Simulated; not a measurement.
# Dy4As4Te4, PBE: a self-consistent calculation at fixed positions

Program: an electronic-structure code (development build), plane waves with its own PAW datasets. The cell is strained, with displaced atoms. It was generated, and needn't be a real material.

## Input

Lengths are in Å, energies in eV and positions fractional. Keys for the starting density, mixing and convergence are left out.

```yaml
crystal:
  lattice:
    - [7.48783, 0.090919, -0.089736]
    - [0.04882, 4.048319, 0.036799]
    - [-0.117676, 0.08987, 9.939644]
  atoms:
    - { symbol: Dy, position: [0.227605, 0.254504, 0.342343] }
    - { symbol: Dy, position: [0.268995, 0.738997, 0.836643] }
    - { symbol: Dy, position: [0.728703, 0.253505, 0.158566] }
    - { symbol: Dy, position: [0.767695, 0.750305, 0.661064] }
    - { symbol: As, position: [0.105685, 0.234971, 0.041866] }
    - { symbol: As, position: [0.408017, 0.738176, 0.543158] }
    - { symbol: As, position: [0.594845, 0.25312, 0.460861] }
    - { symbol: As, position: [0.911865, 0.752335, 0.963105] }
    - { symbol: Te, position: [0.078564, 0.246655, 0.650983] }
    - { symbol: Te, position: [0.409218, 0.745838, 0.148221] }
    - { symbol: Te, position: [0.587136, 0.248434, 0.847757] }
    - { symbol: Te, position: [0.916011, 0.748678, 0.354418] }
kpoints:
  mp_grid: { grid: [3, 5, 2], shift: [0.5, 0.5, 0.5] }
magnetization:
  spin_polarized: false
scf:
  occupations: { method: fermi_dirac }
  lower_state_search: "off"
hamiltonian:
  pseudopotentials: { kind: paw }
  xc: pbe
basis:
  ecutwfc: 420
```

## Result

- Free energy: -89764.5153 eV per cell, -7480.3763 eV per atom (its zero depends on the PAW datasets)
- Energy extrapolated to zero smearing: -89762.9864 eV per cell
- Valence electrons: 204
- k-points at the start of the run: 15
- Spin: not polarised

Electrons near each atom are the smooth valence density's integral over a sphere (radii in Å: Dy 1.40, As 1.40, Te 1.40). The spheres may overlap, only waves up to 11 Å⁻¹ are summed, and the values aren't ionic charges.

| Atom | Electrons |
|---|---|
| Dy 1 | 17.89 |
| Dy 2 | 17.90 |
| Dy 3 | 17.87 |
| Dy 4 | 17.91 |
| As 5 | 14.00 |
| As 6 | 14.01 |
| As 7 | 14.00 |
| As 8 | 14.00 |
| Te 9 | 14.21 |
| Te 10 | 14.20 |
| Te 11 | 14.20 |
| Te 12 | 14.20 |

Long-wave Fourier components of the smooth valence density, as its integral over the cell times exp(-iG·r), in electrons:

| h k l | d, Å | Re | Im |
|---|---|---|---|
| 0 0 1 | 9.936 | -0.55 | 0.98 |
| 1 0 0 | 7.485 | 0.32 | -0.86 |
| 1 0 -1 | 6.049 | 10.9 | -0.85 |
| 1 0 1 | 5.910 | 9.22 | -1.92 |
| 0 0 2 | 4.968 | 0.88 | -1.33 |
| 1 0 -2 | 4.186 | -18.5 | -1.19 |
| 1 0 2 | 4.094 | 18.9 | 0.87 |
| 0 1 0 | 4.047 | -1.64 | 0.01 |
| 0 1 1 | 3.772 | -22.9 | -0.01 |
| 2 0 0 | 3.742 | -18.0 | -1.64 |
| 0 1 -1 | 3.724 | 25.9 | 0.08 |
| 1 1 0 | 3.597 | 2.70 | 1.33 |
| 2 0 -1 | 3.530 | -10.0 | -1.52 |
| 1 -1 0 | 3.524 | 1.72 | 0.50 |

This state isn't known to be the ground state.
